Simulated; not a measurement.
# KAuSn3, BLYP: a self-consistent calculation at fixed positions

Program: an electronic-structure code (development build), plane waves with its own PAW datasets. The cell is a known structure type with other elements put in, at an estimated volume, with no exact symmetry. It was generated, and needn't be a real material.

## Input

Lengths are in Å, energies in eV and positions fractional. Keys for the starting density, mixing and convergence are left out.

```yaml
crystal:
  lattice:
    - [-0.04372879, 4.87521441, 0.04148275]
    - [4.70157053, -0.04372879, -0.00025187]
    - [2.32920101, 2.36962866, -5.36528662]
  atoms:
    - { symbol: K, position: [0.014826, 0.026305, 0.011199] }
    - { symbol: Au, position: [0.413144, 0.356869, 0.250192] }
    - { symbol: Sn, position: [0.601557, 0.610646, 0.810213] }
    - { symbol: Sn, position: [0.259147, 0.716883, 0.517358] }
    - { symbol: Sn, position: [0.769918, 0.184016, 0.531155] }
kpoints:
  mp_grid: { grid: [4, 4, 4], shift: [0.0, 0.0, 0.0] }
magnetization:
  spin_polarized: false
scf:
  occupations: { method: fermi_dirac }
  lower_state_search: "off"
hamiltonian:
  pseudopotentials: { kind: paw }
  xc: blyp
basis:
  ecutwfc: 420
```

## Result

- Free energy: -32840.6210 eV per cell, -6568.1242 eV per atom (its zero depends on the PAW datasets)
- Energy extrapolated to zero smearing: -32840.5979 eV per cell
- Valence electrons: 70
- k-points at the start of the run: 36
- Spin: not polarised

Electrons near each atom are the smooth valence density's integral over a sphere (radii in Å: K 1.40, Au 1.40, Sn 1.40). The spheres may overlap, only waves up to 11 Å⁻¹ are summed, and the values aren't ionic charges.

| Atom | Electrons |
|---|---|
| K 1 | 7.90 |
| Au 2 | 18.10 |
| Sn 3 | 12.67 |
| Sn 4 | 12.36 |
| Sn 5 | 12.42 |

Long-wave Fourier components of the smooth valence density, as its integral over the cell times exp(-iG·r), in electrons:

| h k l | d, Å | Re | Im |
|---|---|---|---|
| 0 0 1 | 5.385 | -11.3 | -2.55 |
| 1 0 0 | 4.469 | -14.2 | -2.16 |
| 1 0 1 | 4.412 | -11.9 | 6.62 |
| 0 1 0 | 4.309 | -8.90 | -5.39 |
| 0 1 1 | 4.308 | -15.8 | 2.56 |
| 1 -1 0 | 3.415 | 10.2 | 3.48 |
| 1 1 1 | 3.353 | 8.89 | -5.86 |
| 1 0 -1 | 2.914 | 13.0 | -2.16 |
| 1 -1 -1 | 2.900 | 27.4 | 0.23 |
| 1 -1 1 | 2.869 | 16.5 | -11.2 |
| 1 0 2 | 2.867 | 17.4 | -3.75 |
| 1 1 0 | 2.862 | 23.1 | 5.68 |
| 0 1 -1 | 2.853 | 14.0 | -1.00 |
| 0 1 2 | 2.853 | 12.8 | -0.48 |

This state isn't known to be the ground state.
